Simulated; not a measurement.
# CrCl2, HSE06: a self-consistent calculation at fixed positions

Program: an electronic-structure code (development build), plane waves with its own PAW datasets. The cell is a known structure type with other elements put in, at an estimated volume. It was generated, and needn't be a real material.

## Input

Lengths are in Å, energies in eV and positions fractional. Keys for the starting density, mixing and convergence are left out.

```yaml
crystal:
  lattice:
    - [3.622434, 0.0, 0.0]
    - [-1.811217, 3.137122, 0.0]
    - [0.0, -2.091411, 5.907881]
  atoms:
    - { symbol: Cr, position: [0.0, 0.0, 0.0], spin: 3.0 }
    - { symbol: Cl, position: [0.25, 0.5, 0.75] }
    - { symbol: Cl, position: [0.75, 0.5, 0.25] }
kpoints:
  mp_grid: { grid: [6, 6, 3], shift: [0, 0, 0] }
magnetization:
  spin_polarized: true
scf:
  occupations: { method: cold, width: 0.0996 }
hamiltonian:
  pseudopotentials: { kind: paw }
  xc: hse06
basis:
  ecutwfc: 420
```

## Result

- Free energy: -5540.8740 eV per cell, -1846.9580 eV per atom (its zero depends on the PAW datasets)
- Energy extrapolated to zero smearing: -5540.8740 eV per cell
- Valence electrons: 28
- k-points at the start of the run: 34
- Spin: collinear
- Total spin moment of the cell: about 4.0 μB

Electrons near each atom are the smooth valence density's integral over a sphere (radii in Å: Cr 1.40, Cl 1.28). The spheres may overlap, only waves up to 11 Å⁻¹ are summed, and the values aren't ionic charges. The spin moments are the program's own, from other spheres that don't overlap.

| Atom | Electrons | Spin moment, μB |
|---|---|---|
| Cr 1 | 12.84 | 3.58 |
| Cl 2 | 6.26 | 0.02 |
| Cl 3 | 6.26 | 0.02 |

Long-wave Fourier components of the smooth valence density, as the integral over the cell of the density times exp(-iG·r), in electrons:

| h k l | d, Å | Re | Im |
|---|---|---|---|
| 0 0 1 | 5.908 | 12.2 | 0.00 |
| 0 1 -1 | 3.089 | 9.50 | 0.00 |
| 1 0 0 | 3.089 | 9.45 | 0.00 |
| 1 -1 0 | 3.089 | 9.45 | 0.00 |
| 0 1 0 | 2.957 | 2.37 | 0.00 |
| 1 0 -1 | 2.957 | 2.37 | 0.00 |
| 1 -1 1 | 2.957 | 2.37 | 0.00 |
| 0 0 2 | 2.954 | 2.42 | 0.00 |
| 1 0 1 | 2.560 | 13.7 | 0.00 |
| 1 -1 -1 | 2.560 | 13.7 | 0.00 |
| 0 1 -2 | 2.560 | 13.9 | 0.00 |
| 1 0 -2 | 2.349 | 7.75 | 0.00 |
| 1 -1 2 | 2.349 | 7.75 | 0.00 |
| 0 1 1 | 2.349 | 7.70 | 0.00 |

This state isn't known to be the ground state.
